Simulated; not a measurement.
# SmIr2Sb2, r2SCAN: a self-consistent calculation at fixed positions

Program: an electronic-structure code (development build), plane waves with its own PAW datasets. The cell is a known structure type with other elements put in, at an estimated volume. It was generated, and needn't be a real material.

## Input

Lengths are in Å, energies in eV and positions fractional. Keys for the starting density, mixing and convergence are left out.

```yaml
crystal:
  lattice:
    - [0.0, 4.617832, 0.0]
    - [4.617832, 0.0, 0.0]
    - [2.308916, 2.308916, -5.305616]
  atoms:
    - { symbol: Sm, position: [0.0, 0.0, 0.0] }
    - { symbol: Ir, position: [0.75, 0.25, 0.5] }
    - { symbol: Ir, position: [0.25, 0.75, 0.5] }
    - { symbol: Sb, position: [0.375, 0.375, 0.25] }
    - { symbol: Sb, position: [0.625, 0.625, 0.75] }
kpoints:
  mp_grid: { grid: [4, 4, 4], shift: [0.0, 0.0, 0.0] }
magnetization:
  spin_polarized: false
scf:
  occupations: { method: fermi_dirac }
  lower_state_search: standard
hamiltonian:
  pseudopotentials: { kind: paw }
  xc: r2scan
basis:
  ecutwfc: 500
```

## Result

- Free energy: -45150.8238 eV per cell, -9030.1648 eV per atom (its zero depends on the PAW datasets)
- Energy extrapolated to zero smearing: -45150.6879 eV per cell
- Valence electrons: 80
- k-points at the start of the run: 36 (the crystal's symmetry wasn't imposed)
- Spin: not polarised

Electrons near each atom are the smooth valence density's integral over a sphere (radii in Å: Sm 1.40, Ir 1.40, Sb 1.40). The spheres may overlap, only waves up to 11 Å⁻¹ are summed, and the values aren't ionic charges.

| Atom | Electrons |
|---|---|
| Sm 1 | 13.59 |
| Ir 2 | 15.98 |
| Ir 3 | 15.98 |
| Sb 4 | 13.36 |
| Sb 5 | 13.36 |

Long-wave Fourier components of the smooth valence density, as its integral over the cell times exp(-iG·r), in electrons:

| h k l | d, Å | Re | Im |
|---|---|---|---|
| 0 0 1 | 5.306 | -15.8 | 0.00 |
| 0 1 0 | 4.234 | -4.50 | 0.00 |
| 0 1 1 | 4.234 | -4.50 | 0.00 |
| 1 0 0 | 4.234 | -4.49 | 0.00 |
| 1 0 1 | 4.234 | -4.49 | 0.00 |
| 1 1 1 | 3.265 | 6.54 | 0.00 |
| 1 -1 0 | 3.265 | 6.54 | 0.00 |
| 0 1 2 | 2.808 | 19.9 | 0.00 |
| 0 1 -1 | 2.808 | 19.9 | 0.00 |
| 1 0 2 | 2.808 | 19.9 | 0.00 |
| 1 0 -1 | 2.808 | 19.9 | 0.00 |
| 1 1 0 | 2.781 | 26.5 | 0.00 |
| 1 1 2 | 2.781 | 26.5 | 0.00 |
| 1 -1 1 | 2.781 | 26.5 | 0.00 |

This state isn't known to be the ground state.
